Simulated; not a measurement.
# IrO6K2Sr, r2SCAN: a self-consistent calculation at fixed positions

Program: an electronic-structure code (development build), plane waves with its own PAW datasets. The cell is a known structure type with other elements put in, then strained and with its atoms displaced. It was generated, and needn't be a real material.

## Input

Lengths are in Å, energies in eV and positions fractional. Keys for the starting density, mixing and convergence are left out.

```yaml
crystal:
  lattice:
    - [6.116306, 0.027124, 0.018911]
    - [3.037272, 5.247465, 0.18746]
    - [3.036993, 1.909221, 4.94601]
  atoms:
    - { symbol: Ir, position: [0.507553, 0.491553, 0.497228] }
    - { symbol: O, position: [0.721944, 0.729009, 0.268523] }
    - { symbol: O, position: [0.279036, 0.722318, 0.707639] }
    - { symbol: O, position: [0.72382, 0.262655, 0.727417] }
    - { symbol: O, position: [0.278875, 0.272838, 0.724924] }
    - { symbol: O, position: [0.279807, 0.728611, 0.266819] }
    - { symbol: O, position: [0.71909, 0.295588, 0.256143] }
    - { symbol: K, position: [0.257349, 0.255414, 0.249783] }
    - { symbol: K, position: [0.746564, 0.745079, 0.760287] }
    - { symbol: Sr, position: [0.001725, 0.996948, 0.017014] }
kpoints:
  mp_grid: { grid: [4, 4, 4], shift: [0.0, 0.5, 0.5] }
magnetization:
  spin_polarized: false
scf:
  occupations: { method: gaussian, width: 0.0559 }
  lower_state_search: "off"
hamiltonian:
  pseudopotentials: { kind: paw }
  xc: r2scan
basis:
  ecutwfc: 500
```

## Result

- Free energy: -21999.2840 eV per cell, -2199.9284 eV per atom (its zero depends on the PAW datasets)
- Energy extrapolated to zero smearing: -21999.2796 eV per cell
- Valence electrons: 81
- k-points at the start of the run: 32
- Spin: not polarised

Electrons near each atom are the smooth valence density's integral over a sphere (radii in Å: Ir 1.40, O 0.95, K 1.40, Sr 1.40). The spheres may overlap, only waves up to 11 Å⁻¹ are summed, and the values aren't ionic charges.

| Atom | Electrons |
|---|---|
| Ir 1 | 16.88 |
| O 2 | 5.66 |
| O 3 | 5.61 |
| O 4 | 5.65 |
| O 5 | 5.67 |
| O 6 | 5.67 |
| O 7 | 5.65 |
| K 8 | 7.82 |
| K 9 | 7.83 |
| Sr 10 | 8.28 |

Long-wave Fourier components of the smooth valence density, as its integral over the cell times exp(-iG·r), in electrons:

| h k l | d, Å | Re | Im |
|---|---|---|---|
| 1 1 1 | 5.019 | -11.9 | -1.29 |
| 1 0 0 | 5.016 | -12.6 | 0.55 |
| 0 0 1 | 4.869 | -10.1 | -1.28 |
| 0 1 0 | 4.822 | -11.6 | -0.40 |
| 0 1 1 | 4.387 | 17.4 | 0.82 |
| 1 1 0 | 4.213 | 16.9 | 0.02 |
| 1 0 1 | 4.213 | 16.7 | 0.84 |
| 2 1 1 | 3.058 | 16.7 | -1.00 |
| 1 1 2 | 3.051 | 16.5 | -3.05 |
| 1 0 -1 | 3.050 | 16.5 | 0.89 |
| 1 2 1 | 3.028 | 16.6 | 0.32 |
| 1 -1 0 | 3.027 | 16.5 | -1.37 |
| 0 1 -1 | 2.906 | 15.1 | -0.15 |
| 1 2 2 | 2.639 | -3.40 | -1.14 |

This state isn't known to be the ground state.
